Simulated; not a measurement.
# K4Pb2Cd, r2SCAN: a self-consistent calculation at fixed positions

Program: an electronic-structure code (development build), plane waves with its own PAW datasets. The cell is a crystal's, with a point defect. It was generated, and needn't be a real material.

## Input

Lengths are in Å, energies in eV and positions fractional. Keys for the starting density, mixing and convergence are left out.

```yaml
crystal:
  lattice:
    - [-6.403774, 0.221294, 0.019495]
    - [0.130846, -4.374864, 5.664725]
    - [-0.163916, 4.212356, 5.537122]
  atoms:
    - { symbol: K, position: [0.774518, 0.294398, 0.976232] }
    - { symbol: K, position: [0.239629, 0.004671, 0.311755] }
    - { symbol: K, position: [0.80256, 0.978521, 0.62752] }
    - { symbol: K, position: [0.311178, 0.679017, 0.949896] }
    - { symbol: Pb, position: [0.758245, 0.76203, 0.239022] }
    - { symbol: Pb, position: [0.217423, 0.263325, 0.822167] }
    - { symbol: Cd, position: [0.52221, 0.478403, 0.533127] }
kpoints:
  mp_grid: { grid: [3, 3, 3], shift: [0.5, 0.5, 0.5] }
magnetization:
  spin_polarized: false
scf:
  occupations: { method: fermi_dirac }
  lower_state_search: "off"
hamiltonian:
  pseudopotentials: { kind: paw }
  xc: r2scan
basis:
  ecutwfc: 500
```

## Result

- Free energy: -38280.0679 eV per cell, -5468.5811 eV per atom (its zero depends on the PAW datasets)
- Energy extrapolated to zero smearing: -38279.9717 eV per cell
- Valence electrons: 84
- k-points at the start of the run: 14
- Spin: not polarised

Electrons near each atom are the smooth valence density's integral over a sphere (radii in Å: K 1.40, Pb 1.40, Cd 1.40). The spheres may overlap, only waves up to 11 Å⁻¹ are summed, and the values aren't ionic charges.

| Atom | Electrons |
|---|---|
| K 1 | 7.86 |
| K 2 | 7.83 |
| K 3 | 7.82 |
| K 4 | 7.83 |
| Pb 5 | 12.05 |
| Pb 6 | 12.09 |
| Cd 7 | 18.72 |

Long-wave Fourier components of the smooth valence density, as its integral over the cell times exp(-iG·r), in electrons:

| h k l | d, Å | Re | Im |
|---|---|---|---|
| 0 1 0 | 6.905 | -8.43 | -2.16 |
| 0 0 1 | 6.710 | -4.98 | 4.48 |
| 1 0 0 | 6.392 | -13.6 | 2.84 |
| 0 1 1 | 5.599 | 24.7 | -11.3 |
| 1 -1 0 | 4.815 | 29.8 | 2.22 |
| 1 0 1 | 4.770 | 24.1 | -8.93 |
| 1 1 0 | 4.576 | 9.84 | -2.50 |
| 1 0 -1 | 4.499 | 4.46 | -5.71 |
| 0 1 -1 | 4.285 | -13.8 | 4.60 |
| 1 1 1 | 4.228 | -17.6 | 3.23 |
| 1 -1 -1 | 4.196 | -10.1 | 6.55 |
| 1 -1 1 | 3.678 | -33.0 | 8.21 |
| 0 2 1 | 3.460 | -33.3 | -4.60 |
| 0 2 0 | 3.452 | 0.07 | 6.45 |

This state isn't known to be the ground state.
